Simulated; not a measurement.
# S8Sc2Zr2, r2SCAN: a self-consistent calculation at fixed positions

Program: an electronic-structure code (development build), plane waves with its own PAW datasets. The cell is a slab in vacuum. It was generated, and needn't be a real material.

## Input

Lengths are in Å, energies in eV and positions fractional. Keys for the starting density, mixing and convergence are left out.

```yaml
crystal:
  lattice:
    - [6.083246, 0.0, 0.0]
    - [0.010361, -3.593713, 0.0]
    - [0.0, 0.0, 21.692117]
  atoms:
    - { symbol: S, position: [0.336659, 0.969347, 0.204367] }
    - { symbol: S, position: [0.323593, 0.939503, 0.482452] }
    - { symbol: S, position: [0.662472, 0.991757, 0.069377] }
    - { symbol: S, position: [0.663678, 0.961892, 0.344392] }
    - { symbol: Sc, position: [0.007509, 0.015575, 0.143247] }
    - { symbol: Sc, position: [0.985122, 0.968086, 0.415536] }
    - { symbol: S, position: [0.816721, 0.467092, 0.201879] }
    - { symbol: S, position: [0.842004, 0.410228, 0.480451] }
    - { symbol: S, position: [0.173488, 0.475943, 0.072711] }
    - { symbol: S, position: [0.161587, 0.480578, 0.347933] }
    - { symbol: Zr, position: [0.506095, 0.47368, 0.139782] }
    - { symbol: Zr, position: [0.509851, 0.437889, 0.414708] }
kpoints:
  mp_grid: { grid: [3, 5, 1], shift: [0.0, 0.5, 0.0] }
magnetization:
  spin_polarized: false
scf:
  occupations: { method: fermi_dirac }
  lower_state_search: "off"
hamiltonian:
  pseudopotentials: { kind: paw }
  xc: r2scan
basis:
  ecutwfc: 500
```

## Result

- Free energy: -19936.0833 eV per cell, -1661.3403 eV per atom (its zero depends on the PAW datasets)
- Energy extrapolated to zero smearing: -19935.9763 eV per cell
- Valence electrons: 94
- k-points at the start of the run: 8
- Spin: not polarised

Electrons near each atom are the smooth valence density's integral over a sphere (radii in Å: S 1.32, Sc 1.40, Zr 1.40). The spheres may overlap, only waves up to 11 Å⁻¹ are summed, and the values aren't ionic charges.

| Atom | Electrons |
|---|---|
| S 1 | 5.47 |
| S 2 | 5.35 |
| S 3 | 5.34 |
| S 4 | 5.40 |
| Sc 5 | 9.78 |
| Sc 6 | 9.85 |
| S 7 | 5.52 |
| S 8 | 5.46 |
| S 9 | 5.34 |
| S 10 | 5.31 |
| Zr 11 | 10.24 |
| Zr 12 | 10.05 |

Long-wave Fourier components of the smooth valence density, as its integral over the cell times exp(-iG·r), in electrons:

| h k l | d, Å | Re | Im |
|---|---|---|---|
| 0 0 1 | 21.692 | -9.57 | -56.5 |
| 0 0 2 | 10.846 | 10.6 | -4.11 |
| 0 0 3 | 7.231 | -22.4 | -38.6 |
| 1 0 0 | 6.083 | -1.19 | 1.25 |
| 1 0 1 | 5.857 | -0.20 | 0.05 |
| 1 0 -1 | 5.857 | -1.92 | -1.86 |
| 0 0 4 | 5.423 | -23.3 | 20.1 |
| 1 0 2 | 5.306 | -0.89 | 0.86 |
| 1 0 -2 | 5.306 | 1.60 | -0.61 |
| 1 0 3 | 4.655 | 0.43 | 0.50 |
| 1 0 -3 | 4.655 | -1.34 | 0.15 |
| 0 0 5 | 4.338 | 5.50 | 4.64 |
| 1 0 4 | 4.048 | -1.01 | 0.52 |
| 1 0 -4 | 4.048 | 1.36 | -1.49 |

This state isn't known to be the ground state.
